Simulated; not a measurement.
# Bi2O4Br2Sr2, r2SCAN: a self-consistent calculation at fixed positions

Program: an electronic-structure code (development build), plane waves with its own PAW datasets. The cell is disordered. It was generated, and needn't be a real material.

## Input

Lengths are in Å, energies in eV and positions fractional. Keys for the starting density, mixing and convergence are left out.

```yaml
crystal:
  lattice:
    - [6.459987, -0.536384, 0.142731]
    - [-1.088263, 5.933684, -0.365866]
    - [-0.338537, -0.032732, 5.547834]
  atoms:
    - { symbol: Bi, position: [0.969277, 0.048946, 0.016434] }
    - { symbol: Bi, position: [0.39296, 0.401626, 0.044988] }
    - { symbol: O, position: [0.49168, 0.473991, 0.622571] }
    - { symbol: O, position: [0.788881, 0.67451, 0.336993] }
    - { symbol: O, position: [0.662069, 0.792453, 0.676234] }
    - { symbol: O, position: [0.794893, 0.361732, 0.235968] }
    - { symbol: Br, position: [0.15106, 0.147585, 0.494781] }
    - { symbol: Br, position: [0.628927, 0.16388, 0.768452] }
    - { symbol: Sr, position: [0.492992, 0.937053, 0.252923] }
    - { symbol: Sr, position: [0.03112, 0.57986, 0.725181] }
kpoints:
  mp_grid: { grid: [3, 3, 3], shift: [0.0, 0.0, 0.5] }
magnetization:
  spin_polarized: false
scf:
  occupations: { method: gaussian, width: 0.0263 }
  lower_state_search: "off"
hamiltonian:
  pseudopotentials: { kind: paw }
  xc: r2scan
basis:
  ecutwfc: 500
```

## Result

- Free energy: -39784.9348 eV per cell, -3978.4935 eV per atom (its zero depends on the PAW datasets)
- Energy extrapolated to zero smearing: -39784.9332 eV per cell
- Valence electrons: 88
- k-points at the start of the run: 14
- Spin: not polarised

Electrons near each atom are the smooth valence density's integral over a sphere (radii in Å: Bi 1.40, O 0.95, Br 1.40, Sr 1.40). The spheres may overlap, only waves up to 11 Å⁻¹ are summed, and the values aren't ionic charges.

| Atom | Electrons |
|---|---|
| Bi 1 | 12.80 |
| Bi 2 | 12.80 |
| O 3 | 5.38 |
| O 4 | 5.32 |
| O 5 | 5.36 |
| O 6 | 5.38 |
| Br 7 | 6.16 |
| Br 8 | 6.21 |
| Sr 9 | 8.02 |
| Sr 10 | 7.95 |

Long-wave Fourier components of the smooth valence density, as the integral over the cell of the density times exp(-iG·r), in electrons:

| h k l | d, Å | Re | Im |
|---|---|---|---|
| 1 0 0 | 6.248 | -3.93 | 7.81 |
| 0 1 0 | 5.819 | -2.08 | -8.25 |
| 0 0 1 | 5.542 | 8.61 | -1.12 |
| 1 -1 0 | 4.964 | 16.7 | 2.76 |
| 1 0 -1 | 4.263 | 1.39 | -6.18 |
| 0 1 -1 | 4.156 | 6.90 | -6.02 |
| 1 0 1 | 4.038 | 4.67 | -2.41 |
| 0 1 1 | 3.884 | 1.11 | -14.6 |
| 1 1 0 | 3.788 | 0.30 | 3.79 |
| 1 -1 1 | 3.724 | 4.10 | 6.00 |
| 1 -1 -1 | 3.671 | 9.23 | 5.21 |
| 1 1 -1 | 3.246 | 24.3 | 9.43 |
| 2 0 0 | 3.124 | 12.3 | 4.72 |
| 2 -1 0 | 3.118 | -0.20 | -7.49 |

This state isn't known to be the ground state.
